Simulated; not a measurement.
# Ti2Rh2, a composed functional: a self-consistent calculation at fixed positions

Program: an electronic-structure code (development build), plane waves with its own PAW datasets. The cell is a known structure type with other elements put in, at an estimated volume. It was generated, and needn't be a real material.

## Input

Lengths are in Å, energies in eV and positions fractional. Keys for the starting density, mixing and convergence are left out.

```yaml
crystal:
  lattice:
    - [4.070715, 0.0, 0.0]
    - [0.0, 4.070715, 0.0]
    - [0.0, 0.0, 3.415546]
  atoms:
    - { symbol: Ti, position: [0.0, 0.5, 0.5] }
    - { symbol: Ti, position: [0.5, 0.0, 0.5] }
    - { symbol: Rh, position: [0.0, 0.0, 0.0] }
    - { symbol: Rh, position: [0.5, 0.5, 0.0] }
kpoints:
  mp_grid: { grid: [5, 5, 5], shift: [0.0, 0.0, 0.5] }
magnetization:
  spin_polarized: false
scf:
  occupations: { method: fermi_dirac, width: 0.0976 }
  lower_state_search: "off"
hamiltonian:
  pseudopotentials: { kind: paw }
  xc:
    exchange: { pbe: { weight: 1.0, kappa: 0.601, mu: 0.1602 } }
    correlation: { pbe: { weight: 1.0, beta: 0.0494 } }
basis:
  ecutwfc: 420
```

## Result

- Free energy: -17695.3381 eV per cell, -4423.8345 eV per atom (its zero depends on the PAW datasets)
- Energy extrapolated to zero smearing: -17695.2534 eV per cell
- Valence electrons: 58
- k-points at the start of the run: 18
- Spin: not polarised

Electrons near each atom are the smooth valence density's integral over a sphere (radii in Å: Ti 1.40, Rh 1.40). The spheres may overlap, only waves up to 11 Å⁻¹ are summed, and the values aren't ionic charges.

| Atom | Electrons |
|---|---|
| Ti 1 | 11.24 |
| Ti 2 | 11.24 |
| Rh 3 | 16.53 |
| Rh 4 | 16.53 |

Long-wave Fourier components of the smooth valence density, as its integral over the cell times exp(-iG·r), in electrons:

| h k l | d, Å | Re | Im |
|---|---|---|---|
| 0 0 1 | 3.416 | 7.57 | 0.00 |
| 1 1 0 | 2.878 | 6.56 | 0.00 |
| 1 -1 0 | 2.878 | 6.56 | 0.00 |
| 1 1 1 | 2.201 | 26.0 | 0.00 |
| 1 1 -1 | 2.201 | 26.0 | 0.00 |
| 1 -1 1 | 2.201 | 26.0 | 0.00 |
| 1 -1 -1 | 2.201 | 26.0 | 0.00 |
| 0 2 0 | 2.035 | 23.4 | 0.00 |
| 2 0 0 | 2.035 | 23.4 | 0.00 |
| 0 2 1 | 1.748 | 2.53 | 0.00 |
| 0 2 -1 | 1.748 | 2.53 | 0.00 |
| 2 0 1 | 1.748 | 2.53 | 0.00 |
| 2 0 -1 | 1.748 | 2.53 | 0.00 |
| 0 0 2 | 1.708 | 17.5 | 0.00 |

This state isn't known to be the ground state.
